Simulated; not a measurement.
# W3Al6, r2SCAN: a self-consistent calculation at fixed positions

Program: an electronic-structure code (development build), plane waves with its own PAW datasets. The cell is a crystal's, with a point defect. It was generated, and needn't be a real material.

## Input

Lengths are in Å, energies in eV and positions fractional. Keys for the starting density, mixing and convergence are left out.

```yaml
crystal:
  lattice:
    - [4.730056, 0.015988, -0.003898]
    - [-2.351182, 4.077182, -0.00049]
    - [-0.00543, -0.003923, 6.648465]
  atoms:
    - { symbol: W, position: [0.475795, 0.514527, 0.159231] }
    - { symbol: Al, position: [0.018254, 0.505062, 0.839488] }
    - { symbol: W, position: [0.48382, 0.977416, 0.490963] }
    - { symbol: Al, position: [0.846309, 0.156371, 0.146037] }
    - { symbol: Al, position: [0.691818, 0.866569, 0.837318] }
    - { symbol: Al, position: [0.85786, 0.680326, 0.516883] }
    - { symbol: Al, position: [0.143355, 0.83695, 0.17705] }
    - { symbol: W, position: [0.338837, 0.159735, 0.851688] }
    - { symbol: Al, position: [0.139997, 0.300244, 0.502986] }
kpoints:
  mp_grid: { grid: [5, 5, 3], shift: [0.5, 0.0, 0.0] }
magnetization:
  spin_polarized: false
scf:
  occupations: { method: gaussian, width: 0.2861 }
  lower_state_search: "off"
hamiltonian:
  pseudopotentials: { kind: paw }
  xc: r2scan
basis:
  ecutwfc: 500
```

## Result

- Free energy: -34432.3199 eV per cell, -3825.8133 eV per atom (its zero depends on the PAW datasets)
- Energy extrapolated to zero smearing: -34432.2131 eV per cell
- Valence electrons: 60
- k-points at the start of the run: 38
- Spin: not polarised

Electrons near each atom are the smooth valence density's integral over a sphere (radii in Å: W 1.40, Al 1.40). The spheres may overlap, only waves up to 11 Å⁻¹ are summed, and the values aren't ionic charges.

| Atom | Electrons |
|---|---|
| W 1 | 12.74 |
| Al 2 | 2.57 |
| W 3 | 12.65 |
| Al 4 | 2.71 |
| Al 5 | 2.76 |
| Al 6 | 2.57 |
| Al 7 | 2.77 |
| W 8 | 12.80 |
| Al 9 | 2.60 |

Long-wave Fourier components of the smooth valence density, as its integral over the cell times exp(-iG·r), in electrons:

| h k l | d, Å | Re | Im |
|---|---|---|---|
| 0 0 1 | 6.649 | 1.91 | -0.92 |
| 1 0 0 | 4.106 | -20.6 | -9.75 |
| 0 1 0 | 4.085 | 5.28 | -4.98 |
| 1 -1 0 | 4.082 | 3.60 | -4.86 |
| 1 0 -1 | 3.496 | -3.02 | -7.25 |
| 1 0 1 | 3.490 | 4.89 | -0.06 |
| 0 1 -1 | 3.482 | -15.4 | -14.2 |
| 1 -1 -1 | 3.480 | 6.68 | 0.14 |
| 0 1 1 | 3.479 | -3.36 | 4.54 |
| 1 -1 1 | 3.477 | 21.1 | -6.57 |
| 0 0 2 | 3.324 | 2.59 | 1.20 |
| 1 0 -2 | 2.586 | -6.60 | -0.33 |
| 1 0 2 | 2.581 | 1.62 | 2.84 |
| 0 1 -2 | 2.580 | 2.16 | -7.04 |

This state isn't known to be the ground state.
